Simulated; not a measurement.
# Sn2, PBE: a self-consistent calculation at fixed positions

Program: an electronic-structure code (development build), plane waves with its own PAW datasets. The cell is a known structure type with other elements put in, at an estimated volume. It was generated, and needn't be a real material.

## Input

Lengths are in Å, energies in eV and positions fractional. Keys for the starting density, mixing and convergence are left out.

```yaml
crystal:
  lattice:
    - [3.364334, 0.0, 0.0]
    - [-1.682167, 2.913603, 0.0]
    - [0.0, 0.0, 5.312339]
  atoms:
    - { symbol: Sn, position: [0.3333, 0.6667, 0.25] }
    - { symbol: Sn, position: [0.6666, 0.3333, 0.75] }
kpoints:
  mp_grid: { grid: [6, 6, 4], shift: [0.0, 0.0, 0.0] }
magnetization:
  spin_polarized: false
scf:
  occupations: { method: fermi_dirac, width: 0.03 }
  lower_state_search: "off"
hamiltonian:
  pseudopotentials: { kind: paw }
  xc: pbe
basis:
  ecutwfc: 420
```

## Result

- Free energy: -12048.2307 eV per cell, -6024.1154 eV per atom (its zero depends on the PAW datasets)
- Energy extrapolated to zero smearing: -12048.2287 eV per cell
- Valence electrons: 28
- k-points at the start of the run: 39
- Spin: not polarised

Electrons near each atom are the smooth valence density's integral over a sphere (radii in Å: Sn 1.40). The spheres may overlap, only waves up to 11 Å⁻¹ are summed, and the values aren't ionic charges.

| Atom | Electrons |
|---|---|
| Sn 1 | 12.15 |
| Sn 2 | 12.15 |

Long-wave Fourier components of the smooth valence density, as its integral over the cell times exp(-iG·r), in electrons:

| h k l | d, Å | Re | Im |
|---|---|---|---|
| 0 1 0 | 2.914 | -7.90 | 0.00 |
| 1 0 0 | 2.914 | -7.91 | 0.00 |
| 1 -1 0 | 2.914 | -7.91 | 0.00 |
| 0 0 2 | 2.656 | -14.5 | 0.00 |
| 0 1 1 | 2.555 | 12.1 | 0.00 |
| 0 1 -1 | 2.555 | -12.1 | 0.00 |
| 1 0 1 | 2.555 | -12.1 | 0.00 |
| 1 0 -1 | 2.555 | 12.1 | 0.00 |
| 1 -1 1 | 2.555 | 12.1 | 0.00 |
| 1 -1 -1 | 2.555 | -12.1 | 0.00 |
| 0 1 2 | 1.963 | 5.08 | 0.00 |
| 0 1 -2 | 1.963 | 5.08 | 0.00 |
| 1 0 2 | 1.963 | 5.09 | 0.00 |
| 1 0 -2 | 1.963 | 5.09 | 0.00 |

This state isn't known to be the ground state.
